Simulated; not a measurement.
# SeRb2Cl6, r2SCAN: a self-consistent calculation at fixed positions

Program: an electronic-structure code (development build), plane waves with its own PAW datasets. The cell matches entry 1010186 of the Crystallography Open Database, at 0.977 times its volume per atom.

## Input

Lengths are in Å, energies in eV and positions fractional. Keys for the starting density, mixing and convergence are left out.

```yaml
crystal:
  lattice:
    - [0.0, 4.949582, 4.949582]
    - [4.949582, 0.0, 4.949582]
    - [4.949582, 4.949582, 0.0]
  atoms:
    - { symbol: Se, position: [0.0, 0.0, 0.0] }
    - { symbol: Rb, position: [0.25, 0.25, 0.25] }
    - { symbol: Rb, position: [0.75, 0.75, 0.75] }
    - { symbol: Cl, position: [0.76, 0.24, 0.24] }
    - { symbol: Cl, position: [0.24, 0.76, 0.24] }
    - { symbol: Cl, position: [0.24, 0.76, 0.76] }
    - { symbol: Cl, position: [0.76, 0.24, 0.76] }
    - { symbol: Cl, position: [0.24, 0.24, 0.76] }
    - { symbol: Cl, position: [0.76, 0.76, 0.24] }
kpoints:
  mp_grid: { grid: [3, 3, 3], shift: [0.0, 0.0, 0.0] }
magnetization:
  spin_polarized: false
scf:
  occupations: { method: fermi_dirac }
  lower_state_search: "off"
hamiltonian:
  pseudopotentials: { kind: paw }
  xc: r2scan
basis:
  ecutwfc: 500
```

## Result

- Free energy: -18547.0845 eV per cell, -2060.7872 eV per atom (its zero depends on the PAW datasets)
- Energy extrapolated to zero smearing: -18547.0845 eV per cell
- Valence electrons: 76
- k-points at the start of the run: 4
- Spin: not polarised

Electrons near each atom are the smooth valence density's integral over a sphere (radii in Å: Se 1.40, Rb 1.40, Cl 1.28). The spheres may overlap, only waves up to 11 Å⁻¹ are summed, and the values aren't ionic charges.

| Atom | Electrons |
|---|---|
| Se 1 | 14.97 |
| Rb 2 | 7.46 |
| Rb 3 | 7.46 |
| Cl 4 | 6.21 |
| Cl 5 | 6.21 |
| Cl 6 | 6.21 |
| Cl 7 | 6.21 |
| Cl 8 | 6.21 |
| Cl 9 | 6.21 |

Long-wave Fourier components of the smooth valence density, as its integral over the cell times exp(-iG·r), in electrons:

| h k l | d, Å | Re | Im |
|---|---|---|---|
| 0 0 1 | 5.715 | 16.1 | 0.00 |
| 0 1 0 | 5.715 | 16.1 | 0.00 |
| 1 0 0 | 5.715 | 16.1 | 0.00 |
| 1 1 1 | 5.715 | 16.1 | 0.00 |
| 0 1 1 | 4.950 | 11.4 | 0.00 |
| 1 0 1 | 4.950 | 11.4 | 0.00 |
| 1 1 0 | 4.950 | 11.4 | 0.00 |
| 1 1 2 | 3.500 | 13.0 | 0.00 |
| 1 -1 0 | 3.500 | 13.0 | 0.00 |
| 0 1 -1 | 3.500 | 13.0 | 0.00 |
| 1 0 -1 | 3.500 | 13.0 | 0.00 |
| 1 2 1 | 3.500 | 13.0 | 0.00 |
| 2 1 1 | 3.500 | 13.0 | 0.00 |
| 0 1 2 | 2.985 | 10.1 | 0.00 |

This state isn't known to be the ground state.
